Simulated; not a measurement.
# La2Ga2Se, a composed functional: a self-consistent calculation at fixed positions

Program: an electronic-structure code (development build), plane waves with its own PAW datasets. The cell is a known structure type with other elements put in, at an estimated volume. It was generated, and needn't be a real material.

## Input

Lengths are in Å, energies in eV and positions fractional. Keys for the starting density, mixing and convergence are left out.

```yaml
crystal:
  lattice:
    - [2.157367, 3.736666, 0.0]
    - [-2.157367, 3.736666, 0.0]
    - [0.0, 0.0, 7.552375]
  atoms:
    - { symbol: La, position: [0.3333, 0.3334, 0.29] }
    - { symbol: La, position: [0.6667, 0.6666, 0.71] }
    - { symbol: Ga, position: [0.3333, 0.3334, 0.62] }
    - { symbol: Ga, position: [0.6667, 0.6666, 0.38] }
    - { symbol: Se, position: [0.0, 0.0, 0.0] }
kpoints:
  mp_grid: { grid: [3, 3, 2], shift: [0, 0, 0] }
magnetization:
  spin_polarized: false
scf:
  occupations: { method: fermi_dirac }
hamiltonian:
  pseudopotentials: { kind: paw }
  xc:
    exchange: hjs_pbesol
    correlation: pbesol
    exx: { coeff: 0.191, omega: 0.252 }
basis:
  ecutwfc: 420
```

## Result

The hybrid ran on the mesh above. Its free energy and density were then corrected to a 5×5×3 mesh, by adding the change that a PBEsol run showed between the two meshes.

- Free energy: -25303.2162 eV per cell, -5060.6432 eV per atom (its zero depends on the PAW datasets)
- Valence electrons: 64
- k-points at the start of the run: 8
- Spin: not polarised

Electrons near each atom are the smooth valence density's integral over a sphere (radii in Å: La 1.40, Ga 1.40, Se 1.40). The spheres may overlap, only waves up to 11 Å⁻¹ are summed, and the values aren't ionic charges.

| Atom | Electrons |
|---|---|
| La 1 | 8.59 |
| La 2 | 8.59 |
| Ga 3 | 12.61 |
| Ga 4 | 12.61 |
| Se 5 | 14.93 |

Long-wave Fourier components of the smooth valence density, as its integral over the cell times exp(-iG·r), in electrons:

| h k l | d, Å | Re | Im |
|---|---|---|---|
| 0 0 1 | 7.552 | -7.32 | 0.00 |
| 0 0 2 | 3.776 | 4.24 | 0.00 |
| 0 1 0 | 3.737 | -3.35 | 0.00 |
| 1 1 0 | 3.737 | -3.33 | 0.00 |
| 1 0 0 | 3.737 | -3.33 | 0.00 |
| 0 1 1 | 3.349 | 23.3 | 0.00 |
| 0 1 -1 | 3.349 | 16.4 | 0.00 |
| 1 1 1 | 3.349 | 16.4 | 0.00 |
| 1 1 -1 | 3.349 | 23.3 | 0.00 |
| 1 0 1 | 3.349 | 23.3 | 0.00 |
| 1 0 -1 | 3.349 | 16.4 | 0.00 |
| 0 1 2 | 2.656 | 0.26 | 0.00 |
| 0 1 -2 | 2.656 | 24.2 | 0.00 |
| 1 1 2 | 2.656 | 24.2 | 0.00 |

This state isn't known to be the ground state.
